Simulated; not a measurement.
# Hf2Si2Se2, r2SCAN: a self-consistent calculation at fixed positions

Program: an electronic-structure code (development build), plane waves with its own PAW datasets. The cell is strained, with displaced atoms. It was generated, and needn't be a real material.

## Input

Lengths are in Å, energies in eV and positions fractional. Keys for the starting density, mixing and convergence are left out.

```yaml
crystal:
  lattice:
    - [3.599918, -0.005825, 0.002379]
    - [-0.005825, 3.616126, -0.003595]
    - [0.005453, -0.008241, 8.272026]
  atoms:
    - { symbol: Hf, position: [0.993504, 0.511659, 0.25604] }
    - { symbol: Hf, position: [0.516036, 0.985956, 0.750802] }
    - { symbol: Si, position: [0.023113, 0.01555, 0.003384] }
    - { symbol: Si, position: [0.51227, 0.495213, 0.002933] }
    - { symbol: Se, position: [0.982534, 0.51832, 0.627426] }
    - { symbol: Se, position: [0.503712, 0.99954, 0.38701] }
kpoints:
  mp_grid: { grid: [5, 5, 2], shift: [0.5, 0.5, 0.5] }
magnetization:
  spin_polarized: false
scf:
  occupations: { method: fermi_dirac }
  lower_state_search: "off"
hamiltonian:
  pseudopotentials: { kind: paw }
  xc: r2scan
basis:
  ecutwfc: 500
```

## Result

- Free energy: -43706.8905 eV per cell, -7284.4817 eV per atom (its zero depends on the PAW datasets)
- Energy extrapolated to zero smearing: -43706.8688 eV per cell
- Valence electrons: 92
- k-points at the start of the run: 25
- Spin: not polarised

Electrons near each atom are the smooth valence density's integral over a sphere (radii in Å: Hf 1.40, Si 1.40, Se 1.40). The spheres may overlap, only waves up to 11 Å⁻¹ are summed, and the values aren't ionic charges.

| Atom | Electrons |
|---|---|
| Hf 1 | 23.99 |
| Hf 2 | 24.05 |
| Si 3 | 3.64 |
| Si 4 | 3.64 |
| Se 5 | 15.28 |
| Se 6 | 15.25 |

Long-wave Fourier components of the smooth valence density, as its integral over the cell times exp(-iG·r), in electrons:

| h k l | d, Å | Re | Im |
|---|---|---|---|
| 0 0 1 | 8.272 | -15.9 | 0.88 |
| 0 0 2 | 4.136 | -35.4 | 1.46 |
| 0 1 0 | 3.616 | 0.06 | 4.36 |
| 1 0 0 | 3.600 | -0.01 | 4.25 |
| 0 1 -1 | 3.316 | 1.24 | -22.2 |
| 0 1 1 | 3.311 | -1.22 | 19.8 |
| 1 0 1 | 3.303 | -1.89 | -22.1 |
| 1 0 -1 | 3.299 | 1.81 | 19.7 |
| 0 0 3 | 2.757 | 16.1 | -1.98 |
| 0 1 -2 | 2.725 | 0.77 | -22.1 |
| 0 1 2 | 2.720 | 2.85 | 16.5 |
| 1 0 2 | 2.717 | -1.04 | -21.7 |
| 1 0 -2 | 2.714 | -2.70 | 16.9 |
| 1 -1 0 | 2.555 | -48.5 | -0.86 |

This state isn't known to be the ground state.
